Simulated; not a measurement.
# Hg2TaAl2, HSE06: a self-consistent calculation at fixed positions

Program: an electronic-structure code (development build), plane waves with its own PAW datasets. The cell is a known structure type with other elements put in, then strained and with its atoms displaced. It was generated, and needn't be a real material.

## Input

Lengths are in Å, energies in eV and positions fractional. Keys for the starting density, mixing and convergence are left out.

```yaml
crystal:
  lattice:
    - [0.001668, 4.190138, 0.02194]
    - [4.188497, 0.001668, 0.007434]
    - [2.085411, 2.067362, -5.45027]
  atoms:
    - { symbol: Hg, position: [0.414548, 0.378072, 0.245539] }
    - { symbol: Hg, position: [0.643317, 0.653029, 0.726939] }
    - { symbol: Ta, position: [0.936871, 0.950283, 0.025595] }
    - { symbol: Al, position: [0.765382, 0.221838, 0.525414] }
    - { symbol: Al, position: [0.257516, 0.715049, 0.536294] }
kpoints:
  mp_grid: { grid: [3, 3, 2], shift: [0, 0, 0] }
magnetization:
  spin_polarized: false
scf:
  occupations: { method: fermi_dirac }
hamiltonian:
  pseudopotentials: { kind: paw }
  xc: hse06
basis:
  ecutwfc: 420
```

## Result

The hybrid ran on the mesh above. Its free energy and density were then corrected to a 5×5×4 mesh, by adding the change that a PBE run showed between the two meshes.

- Free energy: -38637.1346 eV per cell, -7727.4269 eV per atom (its zero depends on the PAW datasets)
- Valence electrons: 59
- k-points at the start of the run: 10
- Spin: not polarised

Electrons near each atom are the smooth valence density's integral over a sphere (radii in Å: Hg 1.40, Ta 1.40, Al 1.40). The spheres may overlap, only waves up to 11 Å⁻¹ are summed, and the values aren't ionic charges.

| Atom | Electrons |
|---|---|
| Hg 1 | 18.93 |
| Hg 2 | 19.19 |
| Ta 3 | 10.69 |
| Al 4 | 2.55 |
| Al 5 | 2.55 |

Long-wave Fourier components of the smooth valence density, as its integral over the cell times exp(-iG·r), in electrons:

| h k l | d, Å | Re | Im |
|---|---|---|---|
| 0 0 1 | 5.465 | 4.53 | -1.12 |
| 1 0 0 | 3.926 | -14.4 | 7.33 |
| 0 1 0 | 3.916 | -11.4 | 4.46 |
| 0 1 1 | 3.906 | -13.3 | 1.55 |
| 1 0 1 | 3.899 | -10.1 | 3.75 |
| 1 1 1 | 2.963 | 28.6 | -1.28 |
| 1 -1 0 | 2.961 | 29.7 | -1.19 |
| 1 0 -1 | 2.764 | 20.5 | -1.29 |
| 0 1 -1 | 2.754 | 23.2 | -0.81 |
| 0 1 2 | 2.744 | 22.6 | 1.25 |
| 1 0 2 | 2.735 | 24.6 | 0.35 |
| 0 0 2 | 2.732 | -16.6 | -5.99 |
| 1 1 0 | 2.616 | 4.06 | 3.63 |
| 1 -1 -1 | 2.609 | 7.35 | 0.95 |

This state isn't known to be the ground state.
